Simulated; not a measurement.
# Ba2CoTeCl6, LDA +U: a self-consistent calculation at fixed positions

Program: an electronic-structure code (development build), plane waves with its own PAW datasets. The cell is a known structure type with other elements put in, at an estimated volume. It was generated, and needn't be a real material.

## Input

Lengths are in Å, energies in eV and positions fractional. Keys for the starting density, mixing and convergence are left out.

```yaml
crystal:
  lattice:
    - [0.0, 4.80716927, 4.80716927]
    - [4.80716927, 0.0, 4.80716927]
    - [4.80716927, 4.80716927, 0.0]
  atoms:
    - { symbol: Ba, position: [0.25, 0.25, 0.25] }
    - { symbol: Ba, position: [0.75, 0.75, 0.75] }
    - { symbol: Co, position: [0.0, 0.0, 0.0] }
    - { symbol: Te, position: [0.5, 0.5, 0.5] }
    - { symbol: Cl, position: [0.73535, 0.26465, 0.26465] }
    - { symbol: Cl, position: [0.26465, 0.73535, 0.26465] }
    - { symbol: Cl, position: [0.26465, 0.73535, 0.73535] }
    - { symbol: Cl, position: [0.73535, 0.26465, 0.73535] }
    - { symbol: Cl, position: [0.26465, 0.26465, 0.73535] }
    - { symbol: Cl, position: [0.73535, 0.73535, 0.26465] }
kpoints:
  mp_grid: { grid: [3, 3, 3], shift: [0.0, 0.0, 0.0] }
magnetization:
  spin_polarized: true
scf:
  occupations: { method: fermi_dirac, width: 0.0358 }
hamiltonian:
  pseudopotentials: { kind: paw }
  xc: lda
  hubbard:
    projectors: all-electron-ortho-atomic
    sites: [{ species: Co, l: d, u: 3.34, j: 0.41 }]
    double_counting: amf
total_charge: 1
basis:
  ecutwfc: 420
```

## Result

- Free energy: -29730.0062 eV per cell, -2973.0006 eV per atom (its zero depends on the PAW datasets)
- Energy extrapolated to zero smearing: -29729.9973 eV per cell
- Valence electrons: 94
- k-points at the start of the run: 4
- Spin: collinear
- Total spin moment of the cell: about 1.8 μB

Electrons near each atom are the smooth valence density's integral over a sphere (radii in Å: Ba 1.40, Co 1.39, Te 1.40, Cl 1.28). The spheres may overlap, only waves up to 11 Å⁻¹ are summed, and the values aren't ionic charges. The spin moments are the program's own, from other spheres that don't overlap.

| Atom | Electrons | Spin moment, μB |
|---|---|---|
| Ba 1 | 7.26 | -0.01 |
| Ba 2 | 7.26 | -0.01 |
| Co 3 | 16.31 | 1.75 |
| Te 4 | 15.01 | 0.02 |
| Cl 5 | 6.37 | 0.01 |
| Cl 6 | 6.37 | 0.01 |
| Cl 7 | 6.37 | 0.01 |
| Cl 8 | 6.37 | 0.01 |
| Cl 9 | 6.37 | 0.01 |
| Cl 10 | 6.37 | 0.01 |

Eigenvalues of the Hubbard occupation matrices (spin up; spin down):

- Co 3 3d: 0.96 0.96 0.97 0.97 0.97; 0.08 0.08 0.96 0.96 0.96

Long-wave Fourier components of the smooth valence density, as its integral over the cell times exp(-iG·r), in electrons:

| h k l | d, Å | Re | Im |
|---|---|---|---|
| 0 0 1 | 5.551 | -0.92 | 0.00 |
| 0 1 0 | 5.551 | -0.92 | 0.00 |
| 1 0 0 | 5.551 | -0.92 | 0.00 |
| 1 1 1 | 5.551 | -0.92 | 0.00 |
| 0 1 1 | 4.807 | 26.1 | 0.00 |
| 1 0 1 | 4.807 | 26.1 | 0.00 |
| 1 1 0 | 4.807 | 26.1 | 0.00 |
| 0 1 -1 | 3.399 | 24.1 | 0.00 |
| 1 0 -1 | 3.399 | 24.1 | 0.00 |
| 1 1 2 | 3.399 | 24.1 | 0.00 |
| 1 2 1 | 3.399 | 24.1 | 0.00 |
| 1 -1 0 | 3.399 | 24.1 | 0.00 |
| 2 1 1 | 3.399 | 24.1 | 0.00 |
| 0 1 2 | 2.899 | 3.91 | 0.00 |

This state isn't known to be the ground state.
